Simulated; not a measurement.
# Li2Ta2O6, r2SCAN: a self-consistent calculation at fixed positions

Program: an electronic-structure code (development build), plane waves with its own PAW datasets. The cell is strained, with displaced atoms. It was generated, and needn't be a real material.

## Input

Lengths are in Å, energies in eV and positions fractional. Keys for the starting density, mixing and convergence are left out.

```yaml
crystal:
  lattice:
    - [2.657777, 4.630429, 0.028889]
    - [-2.64627, 4.623785, -0.031688]
    - [0.050163, -3.086179, 4.609089]
  atoms:
    - { symbol: Li, position: [0.27462, 0.284733, 0.85359] }
    - { symbol: Li, position: [0.779579, 0.785701, 0.329202] }
    - { symbol: Ta, position: [0.00679, 0.998938, 0.011787] }
    - { symbol: Ta, position: [0.497073, 0.50307, 0.490836] }
    - { symbol: O, position: [0.113702, 0.362874, 0.21838] }
    - { symbol: O, position: [0.726729, 0.118197, 0.200689] }
    - { symbol: O, position: [0.356175, 0.749, 0.218218] }
    - { symbol: O, position: [0.231015, 0.861774, 0.704399] }
    - { symbol: O, position: [0.856065, 0.60958, 0.698865] }
    - { symbol: O, position: [0.61717, 0.241868, 0.717656] }
kpoints:
  mp_grid: { grid: [4, 4, 4], shift: [0.5, 0.0, 0.5] }
magnetization:
  spin_polarized: false
scf:
  occupations: { method: methfessel_paxton, width: 0.0548 }
  lower_state_search: "off"
hamiltonian:
  pseudopotentials: { kind: paw }
  xc: r2scan
basis:
  ecutwfc: 500
```

## Result

- Free energy: -23723.6455 eV per cell, -2372.3645 eV per atom (its zero depends on the PAW datasets)
- Energy extrapolated to zero smearing: -23723.6455 eV per cell
- Valence electrons: 68
- k-points at the start of the run: 32
- Spin: not polarised

Electrons near each atom are the smooth valence density's integral over a sphere (radii in Å: Li 1.40, Ta 1.40, O 0.95). The spheres may overlap, only waves up to 11 Å⁻¹ are summed, and the values aren't ionic charges.

| Atom | Electrons |
|---|---|
| Li 1 | 2.97 |
| Li 2 | 2.98 |
| Ta 3 | 11.71 |
| Ta 4 | 11.63 |
| O 5 | 5.80 |
| O 6 | 5.83 |
| O 7 | 5.82 |
| O 8 | 5.79 |
| O 9 | 5.78 |
| O 10 | 5.73 |

Long-wave Fourier components of the smooth valence density, as the integral over the cell of the density times exp(-iG·r), in electrons:

| h k l | d, Å | Re | Im |
|---|---|---|---|
| 0 0 1 | 4.607 | -0.29 | -1.42 |
| 1 0 0 | 4.396 | -0.01 | -0.46 |
| 1 1 -1 | 4.389 | -0.07 | 0.80 |
| 0 1 0 | 4.335 | 0.03 | -0.01 |
| 0 1 -1 | 3.864 | 16.8 | -2.66 |
| 1 1 0 | 3.844 | 16.5 | 1.64 |
| 1 0 -1 | 3.798 | 16.3 | -1.94 |
| 1 0 1 | 2.791 | 9.85 | -3.21 |
| 1 1 -2 | 2.769 | 10.5 | 3.83 |
| 0 1 1 | 2.735 | 11.2 | -4.86 |
| 2 1 -1 | 2.669 | 3.09 | -0.51 |
| 1 2 -1 | 2.663 | 2.97 | -0.01 |
| 1 -1 0 | 2.651 | 2.29 | -0.65 |
| 0 1 -2 | 2.390 | -0.58 | 1.66 |

This state isn't known to be the ground state.
